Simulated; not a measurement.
# N2C4BOH5, r2SCAN: a self-consistent calculation at fixed positions

Program: an electronic-structure code (development build), plane waves with its own PAW datasets. The system is an isolated atom, molecule or cluster in a periodic box.

## Input

Lengths are in Å, energies in eV and positions fractional. Keys for the starting density, mixing and convergence are left out.

```yaml
crystal:
  lattice:
    - [13.513219, 0.0, 0.0]
    - [0.0, 12.646918, 0.0]
    - [0.0, 0.0, 13.419491]
  atoms:
    - { symbol: "N", position: [0.348590042, 0.592266478, 0.533307294] }
    - { symbol: C, position: [0.41383606, 0.536391286, 0.586509929] }
    - { symbol: C, position: [0.499370537, 0.495314882, 0.540657037] }
    - { symbol: "N", position: [0.519342985, 0.522913394, 0.443236166] }
    - { symbol: C, position: [0.456322095, 0.578583416, 0.392653599] }
    - { symbol: C, position: [0.371375451, 0.617228292, 0.437063955] }
    - { symbol: B, position: [0.576052791, 0.424726625, 0.600873213] }
    - { symbol: O, position: [0.628351817, 0.335078875, 0.552037213] }
    - { symbol: H, position: [0.398038729, 0.514610182, 0.659880473] }
    - { symbol: H, position: [0.470552382, 0.600553941, 0.315788044] }
    - { symbol: H, position: [0.313597737, 0.664921125, 0.394175726] }
    - { symbol: H, position: [0.589193449, 0.441305443, 0.684211956] }
    - { symbol: H, position: [0.686402263, 0.368924406, 0.520851313] }
kpoints:
  mp_grid: { grid: [1, 1, 1], shift: [0.0, 0.0, 0.0] }
magnetization:
  spin_polarized: false
scf:
  occupations: { method: fermi_dirac }
  lower_state_search: "off"
hamiltonian:
  pseudopotentials: { kind: paw }
  xc: r2scan
basis:
  ecutwfc: 500
```

## Result

- Free energy: -2579.2005 eV per cell, -198.4000 eV per atom (its zero depends on the PAW datasets)
- Energy extrapolated to zero smearing: -2579.2005 eV per cell
- Valence electrons: 40
- k-points at the start of the run: 1
- Spin: not polarised

Electrons near each atom are the smooth valence density's integral over a sphere (radii in Å: N 1.02, C 1.06, B 1.15, O 0.95, H 0.66). The spheres may overlap, only waves up to 11 Å⁻¹ are summed, and the values aren't ionic charges.

| Atom | Electrons |
|---|---|
| N 1 | 5.43 |
| C 2 | 4.86 |
| C 3 | 4.71 |
| N 4 | 5.47 |
| C 5 | 4.98 |
| C 6 | 4.73 |
| B 7 | 3.60 |
| O 8 | 5.90 |
| H 9 | 0.94 |
| H 10 | 0.89 |
| H 11 | 0.82 |
| H 12 | 0.84 |
| H 13 | 0.99 |

Long-wave Fourier components of the smooth valence density, as its integral over the cell times exp(-iG·r), in electrons:

| h k l | d, Å | Re | Im |
|---|---|---|---|
| 1 0 0 | 13.513 | -31.3 | -3.89 |
| 0 0 1 | 13.419 | -34.1 | 2.37 |
| 0 1 0 | 12.647 | -32.1 | 2.54 |
| 1 0 1 | 9.522 | 24.0 | 1.98 |
| 1 0 -1 | 9.522 | 28.9 | 4.62 |
| 1 1 0 | 9.234 | 36.6 | 2.40 |
| 1 -1 0 | 9.234 | 15.1 | 6.33 |
| 0 1 1 | 9.204 | 32.1 | -3.79 |
| 0 1 -1 | 9.204 | 22.2 | 0.04 |
| 1 1 1 | 7.607 | -34.0 | -0.31 |
| 1 1 -1 | 7.607 | -28.6 | -4.54 |
| 1 -1 1 | 7.607 | -7.20 | -5.22 |
| 1 -1 -1 | 7.607 | -17.2 | -5.25 |
| 2 0 0 | 6.757 | 12.5 | 4.18 |

This state isn't known to be the ground state.
